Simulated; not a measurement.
# Ga4YSe3, PBE: a self-consistent calculation at fixed positions

Program: an electronic-structure code (development build), plane waves with its own PAW datasets. The system is an isolated atom, molecule or cluster in a periodic box.

## Input

Lengths are in Å, energies in eV and positions fractional. Keys for the starting density, mixing and convergence are left out.

```yaml
crystal:
  lattice:
    - [13.821804, 0.0, 0.0]
    - [0.0, 13.807321, 0.0]
    - [0.0, 0.0, 14.047069]
  atoms:
    - { symbol: Ga, position: [0.457744801, 0.664343614, 0.495327135], spin: 0.125 }
    - { symbol: "Y", position: [0.498800505, 0.433925482, 0.481449773], spin: 0.125 }
    - { symbol: Ga, position: [0.583503466, 0.501650449, 0.685424287], spin: 0.125 }
    - { symbol: Ga, position: [0.32854888, 0.423234832, 0.431286701], spin: 0.125 }
    - { symbol: Se, position: [0.386103553, 0.565879289, 0.637756067], spin: 0.125 }
    - { symbol: Se, position: [0.658677446, 0.335656386, 0.502697567], spin: 0.125 }
    - { symbol: Ga, position: [0.67145112, 0.540180743, 0.360298944], spin: 0.125 }
    - { symbol: Se, position: [0.476733433, 0.595471172, 0.314575713], spin: 0.125 }
kpoints:
  mp_grid: { grid: [1, 1, 1], shift: [0.0, 0.0, 0.0] }
magnetization:
  spin_polarized: true
scf:
  occupations: { method: gaussian, width: 0.1995 }
hamiltonian:
  pseudopotentials: { kind: paw }
  xc: pbe
basis:
  ecutwfc: 420
```

## Result

- Free energy: -35384.8271 eV per cell, -4423.1034 eV per atom (its zero depends on the PAW datasets)
- Energy extrapolated to zero smearing: -35384.7903 eV per cell
- Valence electrons: 111
- k-points at the start of the run: 1
- Spin: collinear
- Total spin moment of the cell: about 0.9 μB

Electrons near each atom are the smooth valence density's integral over a sphere (radii in Å: Ga 1.40, Y 1.40, Se 1.40). The spheres may overlap, only waves up to 11 Å⁻¹ are summed, and the values aren't ionic charges. The spin moments are the program's own, from other spheres that don't overlap.

| Atom | Electrons | Spin moment, μB |
|---|---|---|
| Ga 1 | 11.70 | 0.01 |
| Y 2 | 9.00 | 0.11 |
| Ga 3 | 11.50 | 0.02 |
| Ga 4 | 11.68 | 0.10 |
| Se 5 | 14.82 | 0.01 |
| Se 6 | 14.86 | 0.03 |
| Ga 7 | 11.51 | 0.01 |
| Se 8 | 14.79 | 0.00 |

Long-wave Fourier components of the smooth valence density, as its integral over the cell times exp(-iG·r), in electrons:

| h k l | d, Å | Re | Im |
|---|---|---|---|
| 0 0 1 | 14.047 | -79.8 | -7.18 |
| 1 0 0 | 13.822 | -81.6 | 3.57 |
| 0 1 0 | 13.807 | -87.5 | 5.83 |
| 1 0 1 | 9.852 | 60.7 | 1.90 |
| 1 0 -1 | 9.852 | 53.6 | -5.59 |
| 0 1 1 | 9.847 | 63.2 | 6.84 |
| 0 1 -1 | 9.847 | 56.7 | -2.11 |
| 1 1 0 | 9.768 | 75.9 | -12.1 |
| 1 -1 0 | 9.768 | 52.6 | 10.5 |
| 1 1 1 | 8.020 | -61.1 | 7.39 |
| 1 1 -1 | 8.020 | -45.8 | -1.99 |
| 1 -1 1 | 8.020 | -31.5 | -12.7 |
| 1 -1 -1 | 8.020 | -32.7 | 2.03 |
| 0 0 2 | 7.024 | 20.6 | 10.4 |

This state isn't known to be the ground state.
